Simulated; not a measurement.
# Sr2SiGeHg2Se8, a composed functional: a self-consistent calculation at fixed positions

Program: an electronic-structure code (development build), plane waves with its own PAW datasets. The cell is a crystal's, with a point defect. It was generated, and needn't be a real material.

## Input

Lengths are in Å, energies in eV and positions fractional. Keys for the starting density, mixing and convergence are left out.

```yaml
crystal:
  lattice:
    - [-11.090926, -0.143722, -0.002849]
    - [-0.070379, -5.356469, 3.468019]
    - [0.072124, 5.258471, 3.309372]
  atoms:
    - { symbol: Sr, position: [0.99953, 0.264056, 0.253458] }
    - { symbol: Sr, position: [0.509646, 0.267552, 0.270536] }
    - { symbol: Si, position: [0.74436, 0.530102, 0.956969] }
    - { symbol: Ge, position: [0.251628, 0.964505, 0.511902] }
    - { symbol: Hg, position: [0.753071, 0.854092, 0.494097] }
    - { symbol: Hg, position: [0.23884, 0.520357, 0.867936] }
    - { symbol: Se, position: [0.922248, 0.721294, 0.163996] }
    - { symbol: Se, position: [0.078153, 0.187228, 0.706824] }
    - { symbol: Se, position: [0.570616, 0.70417, 0.169059] }
    - { symbol: Se, position: [0.415166, 0.182959, 0.722976] }
    - { symbol: Se, position: [0.755452, 0.143582, 0.960338] }
    - { symbol: Se, position: [0.246094, 0.963541, 0.144325] }
    - { symbol: Se, position: [0.747667, 0.417932, 0.540312] }
    - { symbol: Se, position: [0.236762, 0.565172, 0.425691] }
kpoints:
  mp_grid: { grid: [2, 3, 3], shift: [0.0, 0.0, 0.5] }
magnetization:
  spin_polarized: false
scf:
  occupations: { method: fermi_dirac, width: 0.0471 }
  lower_state_search: "off"
hamiltonian:
  pseudopotentials: { kind: paw }
  xc: { exchange: { rpw86: 0.67, b88: 0.33 }, correlation: lyp }
total_charge: -1
basis:
  ecutwfc: 420
```

## Result

- Free energy: -83808.2583 eV per cell, -5986.3042 eV per atom (its zero depends on the PAW datasets)
- Energy extrapolated to zero smearing: -83808.2419 eV per cell
- Valence electrons: 207
- k-points at the start of the run: 10
- Spin: not polarised

Electrons near each atom are the smooth valence density's integral over a sphere (radii in Å: Sr 1.40, Si 1.40, Ge 1.40, Hg 1.40, Se 1.40). The spheres may overlap, only waves up to 11 Å⁻¹ are summed, and the values aren't ionic charges.

| Atom | Electrons |
|---|---|
| Sr 1 | 8.02 |
| Sr 2 | 7.98 |
| Si 3 | 3.41 |
| Ge 4 | 13.28 |
| Hg 5 | 18.61 |
| Hg 6 | 18.61 |
| Se 7 | 15.08 |
| Se 8 | 15.12 |
| Se 9 | 15.10 |
| Se 10 | 15.11 |
| Se 11 | 15.06 |
| Se 12 | 15.16 |
| Se 13 | 15.10 |
| Se 14 | 15.08 |

Long-wave Fourier components of the smooth valence density, as its integral over the cell times exp(-iG·r), in electrons:

| h k l | d, Å | Re | Im |
|---|---|---|---|
| 1 0 0 | 11.088 | 3.46 | -10.5 |
| 0 1 0 | 5.788 | 3.10 | -3.80 |
| 0 0 1 | 5.635 | -12.3 | -8.67 |
| 2 0 0 | 5.544 | -58.8 | -3.65 |
| 0 1 -1 | 5.304 | -43.3 | -0.32 |
| 1 1 0 | 5.159 | -6.65 | 0.40 |
| 1 -1 0 | 5.103 | 6.75 | -0.07 |
| 1 0 -1 | 5.054 | -13.5 | -1.30 |
| 1 0 1 | 4.994 | 13.5 | -0.39 |
| 1 1 -1 | 4.835 | 20.7 | 12.8 |
| 1 -1 1 | 4.737 | -19.7 | 8.84 |
| 2 1 0 | 4.031 | -0.31 | -11.4 |
| 2 0 -1 | 3.982 | 22.4 | 16.7 |
| 2 -1 0 | 3.977 | -0.46 | 24.1 |

This state isn't known to be the ground state.
